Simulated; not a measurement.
# Sn4Nd4Ni4, PBE: a self-consistent calculation at fixed positions

Program: an electronic-structure code (development build), plane waves with its own PAW datasets. The cell matches entry 1522792 of the Crystallography Open Database, at 1.017 times its volume per atom.

## Input

Lengths are in Å, energies in eV and positions fractional. Keys for the starting density, mixing and convergence are left out.

```yaml
crystal:
  lattice:
    - [7.367163, 0.0, 0.0]
    - [0.0, 4.540988, 0.0]
    - [0.0, 0.0, 7.769465]
  atoms:
    - { symbol: Sn, position: [0.301, 0.25, 0.41] }
    - { symbol: Sn, position: [0.199, 0.75, 0.91] }
    - { symbol: Sn, position: [0.801, 0.25, 0.09] }
    - { symbol: Sn, position: [0.699, 0.75, 0.59] }
    - { symbol: Nd, position: [0.0, 0.25, 0.7] }
    - { symbol: Nd, position: [0.5, 0.75, 0.2] }
    - { symbol: Nd, position: [0.5, 0.25, 0.8] }
    - { symbol: Nd, position: [0.0, 0.75, 0.3] }
    - { symbol: Ni, position: [0.199, 0.25, 0.09] }
    - { symbol: Ni, position: [0.301, 0.75, 0.59] }
    - { symbol: Ni, position: [0.699, 0.25, 0.41] }
    - { symbol: Ni, position: [0.801, 0.75, 0.91] }
kpoints:
  mp_grid: { grid: [3, 4, 3], shift: [0.0, 0.5, 0.5] }
magnetization:
  spin_polarized: false
scf:
  occupations: { method: fermi_dirac }
  lower_state_search: "off"
hamiltonian:
  pseudopotentials: { kind: paw }
  xc: pbe
basis:
  ecutwfc: 420
```

## Result

- Free energy: -76780.7099 eV per cell, -6398.3925 eV per atom (its zero depends on the PAW datasets)
- Energy extrapolated to zero smearing: -76779.5497 eV per cell
- Valence electrons: 184
- k-points at the start of the run: 8
- Spin: not polarised

Electrons near each atom are the smooth valence density's integral over a sphere (radii in Å: Sn 1.40, Nd 1.40, Ni 1.38). The spheres may overlap, only waves up to 11 Å⁻¹ are summed, and the values aren't ionic charges.

| Atom | Electrons |
|---|---|
| Sn 1 | 12.47 |
| Sn 2 | 12.47 |
| Sn 3 | 12.47 |
| Sn 4 | 12.47 |
| Nd 5 | 11.55 |
| Nd 6 | 11.55 |
| Nd 7 | 11.55 |
| Nd 8 | 11.55 |
| Ni 9 | 17.51 |
| Ni 10 | 17.51 |
| Ni 11 | 17.51 |
| Ni 12 | 17.51 |

Long-wave Fourier components of the smooth valence density, as its integral over the cell times exp(-iG·r), in electrons:

| h k l | d, Å | Re | Im |
|---|---|---|---|
| 1 0 1 | 5.346 | 16.5 | 0.00 |
| 1 0 -1 | 5.346 | 16.5 | 0.00 |
| 0 1 1 | 3.921 | -21.1 | 0.00 |
| 0 1 -1 | 3.921 | 21.1 | 0.00 |
| 0 0 2 | 3.885 | 14.8 | 0.00 |
| 2 0 0 | 3.684 | -45.7 | 0.00 |
| 1 1 1 | 3.461 | -17.2 | 0.00 |
| 1 1 -1 | 3.461 | -17.2 | 0.00 |
| 1 -1 1 | 3.461 | 17.2 | 0.00 |
| 1 -1 -1 | 3.461 | 17.2 | 0.00 |
| 1 0 2 | 3.436 | -18.5 | 0.00 |
| 1 0 -2 | 3.436 | 18.5 | 0.00 |
| 2 0 1 | 3.328 | -6.84 | 0.00 |
| 2 0 -1 | 3.328 | 6.84 | 0.00 |

This state isn't known to be the ground state.
